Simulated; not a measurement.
# Co3B2Ce, a composed functional: a self-consistent calculation at fixed positions

Program: an electronic-structure code (development build), plane waves with its own PAW datasets. The cell matches entry 1510931 of the Crystallography Open Database, at 1.000 times its volume per atom.

## Input

Lengths are in Å, energies in eV and positions fractional. Keys for the starting density, mixing and convergence are left out.

```yaml
crystal:
  lattice:
    - [5.061, 0.0, 0.0]
    - [-2.5305, 4.38295, 0.0]
    - [0.0, 0.0, 3.038]
  atoms:
    - { symbol: Co, position: [0.5, 0.0, 0.5] }
    - { symbol: Co, position: [0.5, 0.5, 0.5] }
    - { symbol: Co, position: [0.0, 0.5, 0.5] }
    - { symbol: B, position: [0.3333, 0.6667, 0.0] }
    - { symbol: B, position: [0.6666, 0.3333, 0.0] }
    - { symbol: Ce, position: [0.0, 0.0, 0.0] }
kpoints:
  mp_grid: { grid: [4, 4, 6], shift: [0.0, 0.0, 0.5] }
magnetization:
  spin_polarized: false
scf:
  occupations: { method: cold, width: 0.0801 }
  lower_state_search: standard
hamiltonian:
  pseudopotentials: { kind: paw }
  xc: { exchange: r2scan, correlation: pbe }
basis:
  ecutwfc: 500
```

## Result

- Free energy: -22297.0500 eV per cell, -3716.1750 eV per atom (its zero depends on the PAW datasets)
- Energy extrapolated to zero smearing: -22297.0511 eV per cell
- Valence electrons: 69
- k-points at the start of the run: 21
- Spin: not polarised

Electrons near each atom are the smooth valence density's integral over a sphere (radii in Å: Co 1.39, B 1.15, Ce 1.40). The spheres may overlap, only waves up to 11 Å⁻¹ are summed, and the values aren't ionic charges.

| Atom | Electrons |
|---|---|
| Co 1 | 17.33 |
| Co 2 | 17.33 |
| Co 3 | 17.33 |
| B 4 | 2.97 |
| B 5 | 2.97 |
| Ce 6 | 9.41 |

Long-wave Fourier components of the smooth valence density, as its integral over the cell times exp(-iG·r), in electrons:

| h k l | d, Å | Re | Im |
|---|---|---|---|
| 1 0 0 | 4.383 | -9.34 | 0.00 |
| 1 -1 0 | 4.383 | -9.34 | 0.00 |
| 0 1 0 | 4.383 | -9.34 | 0.00 |
| 0 0 1 | 3.038 | -30.7 | 0.00 |
| 2 -1 0 | 2.530 | -6.41 | 0.00 |
| 1 1 0 | 2.530 | -6.41 | 0.00 |
| 1 -2 0 | 2.530 | -6.41 | 0.00 |
| 1 0 1 | 2.497 | 13.4 | 0.00 |
| 1 0 -1 | 2.497 | 13.4 | 0.00 |
| 1 -1 1 | 2.497 | 13.4 | 0.00 |
| 1 -1 -1 | 2.497 | 13.4 | 0.00 |
| 0 1 1 | 2.497 | 13.4 | 0.00 |
| 0 1 -1 | 2.497 | 13.4 | 0.00 |
| 2 0 0 | 2.192 | 32.2 | 0.00 |

This state isn't known to be the ground state.
